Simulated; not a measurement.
# CrTe, PBE: a self-consistent calculation at fixed positions

Program: an electronic-structure code (development build), plane waves with its own PAW datasets. The cell is a known structure type with other elements put in, then strained and with its atoms displaced. It was generated, and needn't be a real material.

## Input

Lengths are in Å, energies in eV and positions fractional. Keys for the starting density, mixing and convergence are left out.

```yaml
crystal:
  lattice:
    - [-0.02783, 2.831129, 2.836431]
    - [2.813733, 0.009875, 2.798726]
    - [2.840064, 2.819755, -0.016456]
  atoms:
    - { symbol: Cr, position: [0.94746, 0.964147, 0.068666] }
    - { symbol: Te, position: [0.179867, 0.272612, 0.241711] }
kpoints:
  mp_grid: { grid: [6, 6, 6], shift: [0.0, 0.0, 0.5] }
magnetization:
  spin_polarized: false
scf:
  occupations: { method: fermi_dirac }
  lower_state_search: "off"
hamiltonian:
  pseudopotentials: { kind: paw }
  xc: pbe
basis:
  ecutwfc: 420
```

## Result

- Free energy: -10355.3963 eV per cell, -5177.6982 eV per atom (its zero depends on the PAW datasets)
- Energy extrapolated to zero smearing: -10355.3241 eV per cell
- Valence electrons: 30
- k-points at the start of the run: 108
- Spin: not polarised

Electrons near each atom are the smooth valence density's integral over a sphere (radii in Å: Cr 1.40, Te 1.40). The spheres may overlap, only waves up to 11 Å⁻¹ are summed, and the values aren't ionic charges.

| Atom | Electrons |
|---|---|
| Cr 1 | 13.77 |
| Te 2 | 14.55 |

Long-wave Fourier components of the smooth valence density, as its integral over the cell times exp(-iG·r), in electrons:

| h k l | d, Å | Re | Im |
|---|---|---|---|
| 1 0 0 | 3.296 | 13.8 | -5.95 |
| 0 0 1 | 3.278 | 9.57 | -14.3 |
| 1 1 1 | 3.253 | 6.36 | 10.6 |
| 0 1 0 | 3.238 | 8.18 | -7.65 |
| 0 1 1 | 2.840 | -0.02 | -1.05 |
| 1 1 0 | 2.825 | -0.82 | 2.17 |
| 1 0 1 | 2.820 | 1.16 | -5.16 |
| 1 0 -1 | 2.023 | 10.6 | 7.02 |
| 2 1 1 | 2.004 | 10.2 | 7.19 |
| 1 -1 0 | 2.002 | 11.6 | 3.98 |
| 1 1 2 | 2.001 | 11.9 | 0.33 |
| 0 1 -1 | 1.989 | 11.1 | 2.90 |
| 1 2 1 | 1.984 | 11.9 | 3.44 |
| 1 -1 -1 | 1.721 | 2.36 | 6.95 |

This state isn't known to be the ground state.
